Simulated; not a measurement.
# Gd2BaNiO5, a composed functional: a self-consistent calculation at fixed positions

Program: an electronic-structure code (development build), plane waves with its own PAW datasets. The cell is a known structure type with other elements put in, at an estimated volume. It was generated, and needn't be a real material.

## Input

Lengths are in Å, energies in eV and positions fractional. Keys for the starting density, mixing and convergence are left out.

```yaml
crystal:
  lattice:
    - [0.0, 5.76059796, 0.0]
    - [3.75908473, 0.0, 0.0]
    - [1.87954237, 2.88029898, -5.6681204]
  atoms:
    - { symbol: Gd, position: [0.7022, 0.2022, 0.5956] }
    - { symbol: Gd, position: [0.2978, 0.7978, 0.4044] }
    - { symbol: Ba, position: [0.0, 0.0, 0.0] }
    - { symbol: Ni, position: [0.5, 0.5, 0.0] }
    - { symbol: O, position: [0.1103, 0.3504, 0.2992] }
    - { symbol: O, position: [0.5905, 0.3504, 0.2992] }
    - { symbol: O, position: [0.8897, 0.6496, 0.7008] }
    - { symbol: O, position: [0.4095, 0.6496, 0.7008] }
    - { symbol: O, position: [0.5, 0.0, 0.0] }
kpoints:
  mp_grid: { grid: [4, 5, 3], shift: [0.0, 0.5, 0.5] }
magnetization:
  spin_polarized: false
scf:
  occupations: { method: gaussian, width: 0.0715 }
  lower_state_search: "off"
hamiltonian:
  pseudopotentials: { kind: paw }
  xc:
    exchange: { pbe: { weight: 1.0, kappa: 1.072, mu: 0.2295 } }
    correlation: { pbe: { weight: 1.0, beta: 0.051 } }
basis:
  ecutwfc: 420
```

## Result

- Free energy: -33385.7954 eV per cell, -3709.5328 eV per atom (its zero depends on the PAW datasets)
- Energy extrapolated to zero smearing: -33385.7551 eV per cell
- Valence electrons: 94
- k-points at the start of the run: 31
- Spin: not polarised

Electrons near each atom are the smooth valence density's integral over a sphere (radii in Å: Gd 1.40, Ba 1.40, Ni 1.38, O 0.95). The spheres may overlap, only waves up to 11 Å⁻¹ are summed, and the values aren't ionic charges.

| Atom | Electrons |
|---|---|
| Gd 1 | 16.05 |
| Gd 2 | 16.05 |
| Ba 3 | 7.37 |
| Ni 4 | 18.08 |
| O 5 | 5.66 |
| O 6 | 5.66 |
| O 7 | 5.66 |
| O 8 | 5.66 |
| O 9 | 5.78 |

Long-wave Fourier components of the smooth valence density, as its integral over the cell times exp(-iG·r), in electrons:

| h k l | d, Å | Re | Im |
|---|---|---|---|
| 0 0 1 | 5.668 | -2.54 | 0.00 |
| 1 0 0 | 5.136 | -24.4 | 0.00 |
| 1 0 1 | 5.136 | -24.4 | 0.00 |
| 0 1 0 | 3.568 | -9.74 | 0.00 |
| 0 1 1 | 3.568 | -9.74 | 0.00 |
| 1 0 2 | 3.160 | 3.66 | 0.00 |
| 1 0 -1 | 3.160 | 3.66 | 0.00 |
| 1 1 1 | 3.148 | -8.00 | 0.00 |
| 1 -1 0 | 3.148 | -8.00 | 0.00 |
| 2 0 1 | 2.880 | 23.6 | 0.00 |
| 0 0 2 | 2.834 | 13.6 | 0.00 |
| 1 1 0 | 2.752 | 27.4 | 0.00 |
| 1 1 2 | 2.752 | 27.4 | 0.00 |
| 1 -1 1 | 2.752 | 27.4 | 0.00 |

A later search on this cell and these settings reached a state 4.3 meV per atom lower, so the state above isn't the ground state.
